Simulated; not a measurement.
# Li6Ag3In3, r2SCAN: a self-consistent calculation at fixed positions

Program: an electronic-structure code (development build), plane waves with its own PAW datasets. The cell is a slab in vacuum. It was generated, and needn't be a real material.

## Input

Lengths are in Å, energies in eV and positions fractional. Keys for the starting density, mixing and convergence are left out.

```yaml
crystal:
  lattice:
    - [4.653816, 0.0, 0.0]
    - [2.405916, 3.908303, 0.0]
    - [0.0, 0.0, 27.77140174]
  atoms:
    - { symbol: Li, position: [0.287593, 0.376286, 0.30607026] }
    - { symbol: Li, position: [0.574508, 0.569945, 0.46808725] }
    - { symbol: Li, position: [0.79092, 0.098815, 0.59257621] }
    - { symbol: Ag, position: [0.945986, 0.017953, 0.38296973] }
    - { symbol: Ag, position: [0.289143, 0.147867, 0.52543344] }
    - { symbol: Ag, position: [0.635436, 0.527691, 0.67607817] }
    - { symbol: In, position: [0.255428, 0.332434, 0.42148675] }
    - { symbol: In, position: [0.576929, 0.58004, 0.56092014] }
    - { symbol: In, position: [0.967467, 0.831486, 0.69392975] }
    - { symbol: Li, position: [0.635417, 0.607594, 0.34928727] }
    - { symbol: Li, position: [0.868166, 0.954223, 0.48702108] }
    - { symbol: Li, position: [0.228456, 0.235677, 0.63214202] }
kpoints:
  mp_grid: { grid: [5, 5, 1], shift: [0.5, 0.0, 0.0] }
magnetization:
  spin_polarized: false
scf:
  occupations: { method: cold, width: 0.2555 }
  lower_state_search: "off"
hamiltonian:
  pseudopotentials: { kind: paw }
  xc: r2scan
efield:
  axis: 3
  dipole_correction: true
basis:
  ecutwfc: 500
```

## Result

- Free energy: -40877.1239 eV per cell, -3406.4270 eV per atom (its zero depends on the PAW datasets)
- Energy extrapolated to zero smearing: -40877.1192 eV per cell
- Valence electrons: 114
- k-points at the start of the run: 13
- Spin: not polarised

Electrons near each atom are the smooth valence density's integral over a sphere (radii in Å: Li 1.40, Ag 1.40, In 1.40). The spheres may overlap, only waves up to 11 Å⁻¹ are summed, and the values aren't ionic charges.

| Atom | Electrons |
|---|---|
| Li 1 | 2.32 |
| Li 2 | 2.80 |
| Li 3 | 3.14 |
| Ag 4 | 18.07 |
| Ag 5 | 18.22 |
| Ag 6 | 18.15 |
| In 7 | 11.49 |
| In 8 | 11.68 |
| In 9 | 11.45 |
| Li 10 | 2.60 |
| Li 11 | 2.72 |
| Li 12 | 2.63 |

Long-wave Fourier components of the smooth valence density, as its integral over the cell times exp(-iG·r), in electrons:

| h k l | d, Å | Re | Im |
|---|---|---|---|
| 0 0 1 | 27.771 | -82.1 | 15.8 |
| 0 0 2 | 13.886 | 18.2 | -7.90 |
| 0 0 3 | 9.257 | 19.7 | -13.8 |
| 0 0 4 | 6.943 | -12.1 | 17.4 |
| 0 0 5 | 5.554 | -10.3 | 8.97 |
| 0 0 6 | 4.629 | 12.3 | -41.2 |
| 1 1 0 | 4.034 | 9.54 | -8.58 |
| 1 1 1 | 3.992 | 9.54 | 11.4 |
| 1 1 -1 | 3.992 | -12.3 | 5.21 |
| 0 0 7 | 3.967 | 4.94 | 47.6 |
| 1 0 0 | 3.963 | -0.45 | 0.76 |
| 1 0 1 | 3.923 | -8.71 | -4.97 |
| 1 0 -1 | 3.923 | 15.0 | 16.9 |
| 0 1 0 | 3.908 | -0.17 | -8.62 |

This state isn't known to be the ground state.
